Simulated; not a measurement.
# Eu4Cl4H4, PBE: a self-consistent calculation at fixed positions

Program: an electronic-structure code (development build), plane waves with its own PAW datasets. The cell is a known structure type with other elements put in, at an estimated volume. It was generated, and needn't be a real material.

## Input

Lengths are in Å, energies in eV and positions fractional. Keys for the starting density, mixing and convergence are left out.

```yaml
crystal:
  lattice:
    - [4.11645328, 0.0, 0.0]
    - [0.0, 4.11645328, 0.0]
    - [0.0, 0.0, 13.96084296]
  atoms:
    - { symbol: Eu, position: [0.25, 0.25, 0.102] }
    - { symbol: Eu, position: [0.25, 0.25, 0.602] }
    - { symbol: Eu, position: [0.75, 0.75, 0.398] }
    - { symbol: Eu, position: [0.75, 0.75, 0.898] }
    - { symbol: Cl, position: [0.25, 0.25, 0.3239] }
    - { symbol: Cl, position: [0.25, 0.25, 0.8239] }
    - { symbol: Cl, position: [0.75, 0.75, 0.1761] }
    - { symbol: Cl, position: [0.75, 0.75, 0.6761] }
    - { symbol: H, position: [0.75, 0.25, 0.0] }
    - { symbol: H, position: [0.75, 0.25, 0.5] }
    - { symbol: H, position: [0.25, 0.75, 0.0] }
    - { symbol: H, position: [0.25, 0.75, 0.5] }
kpoints:
  mp_grid: { grid: [5, 5, 2], shift: [0.0, 0.0, 0.5] }
magnetization:
  spin_polarized: true
scf:
  occupations: { method: fermi_dirac }
hamiltonian:
  pseudopotentials: { kind: paw }
  xc: pbe
total_charge: -2
basis:
  ecutwfc: 420
```

## Result

- Free energy: -39444.3473 eV per cell, -3287.0289 eV per atom (its zero depends on the PAW datasets)
- Energy extrapolated to zero smearing: -39444.2641 eV per cell
- Valence electrons: 102
- k-points at the start of the run: 6
- Spin: collinear
- Total spin moment of the cell: about 29.8 μB

Electrons near each atom are the smooth valence density's integral over a sphere (radii in Å: Eu 1.40, Cl 1.28, H 0.66). The spheres may overlap, only waves up to 11 Å⁻¹ are summed, and the values aren't ionic charges. The spin moments are the program's own, from other spheres that don't overlap.

| Atom | Electrons | Spin moment, μB |
|---|---|---|
| Eu 1 | 14.92 | 6.78 |
| Eu 2 | 14.92 | 6.78 |
| Eu 3 | 14.92 | 6.78 |
| Eu 4 | 14.92 | 6.78 |
| Cl 5 | 6.29 | 0.03 |
| Cl 6 | 6.29 | 0.03 |
| Cl 7 | 6.29 | 0.03 |
| Cl 8 | 6.29 | 0.03 |
| H 9 | 0.65 | 0.02 |
| H 10 | 0.65 | 0.02 |
| H 11 | 0.65 | 0.02 |
| H 12 | 0.65 | 0.02 |

Long-wave Fourier components of the smooth valence density, as its integral over the cell times exp(-iG·r), in electrons:

| h k l | d, Å | Re | Im |
|---|---|---|---|
| 0 0 2 | 6.980 | 6.34 | 0.00 |
| 0 1 2 | 3.546 | -28.9 | 0.00 |
| 0 1 -2 | 3.546 | 28.9 | 0.00 |
| 1 0 2 | 3.546 | -28.9 | 0.00 |
| 1 0 -2 | 3.546 | 28.9 | 0.00 |
| 0 0 4 | 3.490 | -38.2 | 0.00 |
| 1 1 0 | 2.911 | -48.6 | 0.00 |
| 1 -1 0 | 2.911 | 48.6 | 0.00 |
| 1 1 2 | 2.687 | -0.03 | 0.00 |
| 1 1 -2 | 2.687 | -0.03 | 0.00 |
| 1 -1 2 | 2.687 | 0.03 | 0.00 |
| 1 -1 -2 | 2.687 | 0.03 | 0.00 |
| 0 1 4 | 2.662 | -30.3 | 0.00 |
| 0 1 -4 | 2.662 | 30.3 | 0.00 |

This state isn't known to be the ground state.
